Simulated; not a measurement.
# AsTlLi2O6, a composed functional: a self-consistent calculation at fixed positions

Program: an electronic-structure code (development build), plane waves with its own PAW datasets. The cell is a crystal's, with a point defect. It was generated, and needn't be a real material.

## Input

Lengths are in Å, energies in eV and positions fractional. Keys for the starting density, mixing and convergence are left out.

```yaml
crystal:
  lattice:
    - [2.599672, 4.374587, 0.083167]
    - [-2.416904, 4.269065, 0.018144]
    - [0.003135, -2.823593, 4.980704]
  atoms:
    - { symbol: As, position: [0.366098, 0.340174, 0.052293] }
    - { symbol: Tl, position: [0.666639, 0.648761, 0.976853] }
    - { symbol: Li, position: [0.166388, 0.096449, 0.395118] }
    - { symbol: Li, position: [0.88124, 0.85072, 0.61255] }
    - { symbol: O, position: [0.292751, 0.544564, 0.762595] }
    - { symbol: O, position: [0.948662, 0.314707, 0.803042] }
    - { symbol: O, position: [0.572046, 0.940007, 0.76653] }
    - { symbol: O, position: [0.694674, 0.52685, 0.222466] }
    - { symbol: O, position: [0.069864, 0.72827, 0.214282] }
    - { symbol: O, position: [0.463834, 0.066512, 0.201876] }
kpoints:
  mp_grid: { grid: [3, 3, 2], shift: [0, 0, 0] }
magnetization:
  spin_polarized: false
scf:
  occupations: { method: fermi_dirac }
hamiltonian:
  pseudopotentials: { kind: paw }
  xc: { exchange: pbe, correlation: pbe, exx: { coeff: 0.177 } }
total_charge: 1
basis:
  ecutwfc: 420
```

## Result

The hybrid ran on the mesh above. Its free energy and density were then corrected to a 4×5×4 mesh, by adding the change that a PBE run showed between the two meshes.

- Free energy: -20108.4224 eV per cell, -2010.8422 eV per atom (its zero depends on the PAW datasets)
- Valence electrons: 69
- k-points at the start of the run: 10
- Spin: not polarised

Electrons near each atom are the smooth valence density's integral over a sphere (radii in Å: As 1.40, Tl 1.40, Li 1.40, O 0.95). The spheres may overlap, only waves up to 11 Å⁻¹ are summed, and the values aren't ionic charges.

| Atom | Electrons |
|---|---|
| As 1 | 15.28 |
| Tl 2 | 13.26 |
| Li 3 | 2.97 |
| Li 4 | 3.16 |
| O 5 | 5.58 |
| O 6 | 5.73 |
| O 7 | 5.59 |
| O 8 | 5.86 |
| O 9 | 5.67 |
| O 10 | 5.88 |

Long-wave Fourier components of the smooth valence density, as its integral over the cell times exp(-iG·r), in electrons:

| h k l | d, Å | Re | Im |
|---|---|---|---|
| 0 0 1 | 5.012 | 24.3 | -2.27 |
| 1 0 0 | 4.276 | -12.7 | -1.02 |
| 1 1 -1 | 4.126 | -10.4 | 1.79 |
| 0 1 0 | 4.086 | -11.5 | 0.40 |
| 1 1 0 | 3.781 | -11.9 | 3.66 |
| 1 0 -1 | 3.753 | -9.52 | -2.76 |
| 0 1 -1 | 3.722 | -11.9 | -3.24 |
| 1 0 1 | 2.911 | -13.4 | 1.83 |
| 1 1 -2 | 2.804 | -14.0 | -1.16 |
| 0 1 1 | 2.804 | -11.2 | -3.17 |
| 2 1 -1 | 2.542 | 7.44 | 0.53 |
| 0 0 2 | 2.506 | -8.18 | -5.18 |
| 1 -1 0 | 2.506 | 8.50 | -2.48 |
| 1 1 1 | 2.494 | -3.34 | 2.62 |

This state isn't known to be the ground state.
